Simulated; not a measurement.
# Be2Li2Ti2, r2SCAN: a self-consistent calculation at fixed positions

Program: an electronic-structure code (development build), plane waves with its own PAW datasets. The cell is a known structure type with other elements put in, then strained and with its atoms displaced. It was generated, and needn't be a real material.

## Input

Lengths are in Å, energies in eV and positions fractional. Keys for the starting density, mixing and convergence are left out.

```yaml
crystal:
  lattice:
    - [3.737434, -0.039215, -0.019002]
    - [-1.902678, 3.213605, 0.058573]
    - [-0.030827, 0.091924, 6.025502]
  atoms:
    - { symbol: Be, position: [0.339732, 0.687025, 0.003051] }
    - { symbol: Be, position: [0.673635, 0.340335, 0.504871] }
    - { symbol: Li, position: [0.972465, 0.993581, 0.181245] }
    - { symbol: Li, position: [0.001503, 0.017552, 0.643472] }
    - { symbol: Ti, position: [0.350976, 0.719029, 0.37966] }
    - { symbol: Ti, position: [0.648323, 0.334738, 0.876642] }
kpoints:
  mp_grid: { grid: [6, 6, 3], shift: [0.5, 0.0, 0.5] }
magnetization:
  spin_polarized: false
scf:
  occupations: { method: fermi_dirac }
  lower_state_search: "off"
hamiltonian:
  pseudopotentials: { kind: paw }
  xc: r2scan
basis:
  ecutwfc: 500
```

## Result

- Free energy: -5601.1899 eV per cell, -933.5316 eV per atom (its zero depends on the PAW datasets)
- Energy extrapolated to zero smearing: -5601.1302 eV per cell
- Valence electrons: 34
- k-points at the start of the run: 54
- Spin: not polarised

Electrons near each atom are the smooth valence density's integral over a sphere (radii in Å: Be 1.31, Li 1.40, Ti 1.40). The spheres may overlap, only waves up to 11 Å⁻¹ are summed, and the values aren't ionic charges.

| Atom | Electrons |
|---|---|
| Be 1 | 2.31 |
| Be 2 | 2.41 |
| Li 3 | 3.39 |
| Li 4 | 3.43 |
| Ti 5 | 11.04 |
| Ti 6 | 10.96 |

Long-wave Fourier components of the smooth valence density, as its integral over the cell times exp(-iG·r), in electrons:

| h k l | d, Å | Re | Im |
|---|---|---|---|
| 0 0 1 | 6.023 | -0.68 | -0.16 |
| 1 -1 0 | 3.255 | -5.11 | -0.99 |
| 1 0 0 | 3.196 | -5.89 | 0.35 |
| 0 1 0 | 3.192 | -2.03 | 0.81 |
| 0 0 2 | 3.012 | 0.27 | 11.1 |
| 1 -1 -1 | 2.893 | -7.09 | -8.57 |
| 0 1 1 | 2.857 | 7.29 | -9.87 |
| 1 -1 1 | 2.835 | 9.13 | -6.27 |
| 1 0 1 | 2.831 | -7.80 | 6.95 |
| 1 0 -1 | 2.815 | 6.98 | 7.47 |
| 0 1 -1 | 2.786 | -10.7 | -6.23 |
| 1 -1 -2 | 2.237 | -3.08 | 8.45 |
| 0 1 2 | 2.225 | -2.30 | -6.33 |
| 1 0 2 | 2.199 | -1.50 | -9.34 |

This state isn't known to be the ground state.
